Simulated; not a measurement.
# Cs2Br6Fe2, revPBE: a self-consistent calculation at fixed positions

Program: an electronic-structure code (development build), plane waves with its own PAW datasets. The cell is a known structure type with other elements put in, then strained and with its atoms displaced. It was generated, and needn't be a real material. It carries a charge of +1 e.

## Input

Lengths are in Å, energies in eV and positions fractional. Keys for the starting density, mixing and convergence are left out.

```yaml
crystal:
  lattice:
    - [3.821277, 6.692489, 0.029048]
    - [-3.523161, 6.520371, 0.188376]
    - [-0.13281, 0.104637, 6.340645]
  atoms:
    - { symbol: Cs, position: [0.340576, 0.325722, 0.741926] }
    - { symbol: Cs, position: [0.680675, 0.64304, 0.208838] }
    - { symbol: Br, position: [0.15045, 0.143999, 0.273308] }
    - { symbol: Br, position: [0.846277, 0.328368, 0.752119] }
    - { symbol: Br, position: [0.705119, 0.165958, 0.274244] }
    - { symbol: Br, position: [0.810131, 0.82061, 0.694761] }
    - { symbol: Br, position: [0.18396, 0.633955, 0.264901] }
    - { symbol: Br, position: [0.318844, 0.852954, 0.766965] }
    - { symbol: Fe, position: [0.994976, 0.031244, 0.004839] }
    - { symbol: Fe, position: [0.010186, 0.977726, 0.55101] }
kpoints:
  mp_grid: { grid: [3, 3, 3], shift: [0.5, 0.5, 0.0] }
magnetization:
  spin_polarized: false
scf:
  occupations: { method: cold, width: 0.049 }
  lower_state_search: "off"
hamiltonian:
  pseudopotentials: { kind: paw }
  xc: revpbe
total_charge: 1
basis:
  ecutwfc: 420
```

## Result

- Free energy: -37060.7580 eV per cell, -3706.0758 eV per atom (its zero depends on the PAW datasets)
- Energy extrapolated to zero smearing: -37060.7586 eV per cell
- Valence electrons: 91
- k-points at the start of the run: 14
- Spin: not polarised

Electrons near each atom are the smooth valence density's integral over a sphere (radii in Å: Cs 1.40, Br 1.40, Fe 1.40). The spheres may overlap, only waves up to 11 Å⁻¹ are summed, and the values aren't ionic charges.

| Atom | Electrons |
|---|---|
| Cs 1 | 6.68 |
| Cs 2 | 6.69 |
| Br 3 | 6.03 |
| Br 4 | 6.05 |
| Br 5 | 6.02 |
| Br 6 | 6.02 |
| Br 7 | 5.98 |
| Br 8 | 6.05 |
| Fe 9 | 15.20 |
| Fe 10 | 15.23 |

Long-wave Fourier components of the smooth valence density, as the integral over the cell of the density times exp(-iG·r), in electrons:

| h k l | d, Å | Re | Im |
|---|---|---|---|
| 1 1 0 | 6.598 | 28.8 | -3.52 |
| 1 0 0 | 6.542 | 29.9 | 0.42 |
| 0 0 1 | 6.333 | -1.41 | 4.07 |
| 0 1 0 | 6.286 | 27.2 | -1.90 |
| 1 1 1 | 4.650 | -0.45 | -5.89 |
| 1 0 -1 | 4.601 | -3.00 | -1.09 |
| 0 1 1 | 4.587 | -0.78 | 1.69 |
| 1 0 1 | 4.501 | 1.16 | 3.23 |
| 1 1 -1 | 4.492 | 2.33 | -7.47 |
| 0 1 -1 | 4.346 | -1.31 | -8.38 |
| 2 1 0 | 3.853 | 26.9 | -3.75 |
| 1 2 0 | 3.696 | 24.8 | -6.01 |
| 1 -1 0 | 3.667 | 25.2 | 0.84 |
| 2 1 1 | 3.302 | 4.71 | 1.79 |

This state isn't known to be the ground state. Spin polarisation was switched off, and a magnetic state may lie much lower.
